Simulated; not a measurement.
# SmMn, r2SCAN: a self-consistent calculation at fixed positions

Program: an electronic-structure code (development build), plane waves with its own PAW datasets. The cell is a known structure type with other elements put in, then strained and with its atoms displaced. It was generated, and needn't be a real material.

## Input

Lengths are in Å, energies in eV and positions fractional. Keys for the starting density, mixing and convergence are left out.

```yaml
crystal:
  lattice:
    - [3.666234, -0.028856, 0.187694]
    - [-0.028856, 3.74786, 0.113665]
    - [0.187694, 0.113665, 3.714534]
  atoms:
    - { symbol: Sm, position: [0.510651, 0.483029, 0.463414] }
    - { symbol: Mn, position: [0.985506, 0.058351, 0.000841] }
kpoints:
  mp_grid: { grid: [5, 5, 5], shift: [0.5, 0.5, 0.5] }
magnetization:
  spin_polarized: false
scf:
  occupations: { method: fermi_dirac }
  lower_state_search: standard
hamiltonian:
  pseudopotentials: { kind: paw }
  xc: r2scan
basis:
  ecutwfc: 500
```

## Result

- Free energy: -12154.4159 eV per cell, -6077.2080 eV per atom (its zero depends on the PAW datasets)
- Energy extrapolated to zero smearing: -12154.2773 eV per cell
- Valence electrons: 31
- k-points at the start of the run: 63
- Spin: not polarised

Electrons near each atom are the smooth valence density's integral over a sphere (radii in Å: Sm 1.40, Mn 1.40). The spheres may overlap, only waves up to 11 Å⁻¹ are summed, and the values aren't ionic charges.

| Atom | Electrons |
|---|---|
| Sm 1 | 13.68 |
| Mn 2 | 14.11 |

Long-wave Fourier components of the smooth valence density, as its integral over the cell times exp(-iG·r), in electrons:

| h k l | d, Å | Re | Im |
|---|---|---|---|
| 0 1 0 | 3.742 | 0.59 | -5.36 |
| 0 0 1 | 3.695 | 1.62 | -2.43 |
| 1 0 0 | 3.652 | 1.35 | 1.75 |
| 1 0 1 | 2.741 | 17.5 | 2.12 |
| 0 1 1 | 2.715 | 16.4 | -0.97 |
| 1 -1 0 | 2.640 | 15.9 | 2.91 |
| 1 1 0 | 2.587 | 16.4 | -2.26 |
| 0 1 -1 | 2.551 | 15.8 | -4.17 |
| 1 0 -1 | 2.474 | 15.6 | -1.17 |
| 1 1 1 | 2.245 | 2.05 | -3.95 |
| 1 -1 1 | 2.179 | 1.40 | 3.21 |
| 1 -1 -1 | 2.118 | 1.84 | 5.75 |
| 1 1 -1 | 2.013 | 2.16 | -1.03 |
| 0 2 0 | 1.871 | 9.56 | -3.72 |

This state isn't known to be the ground state.
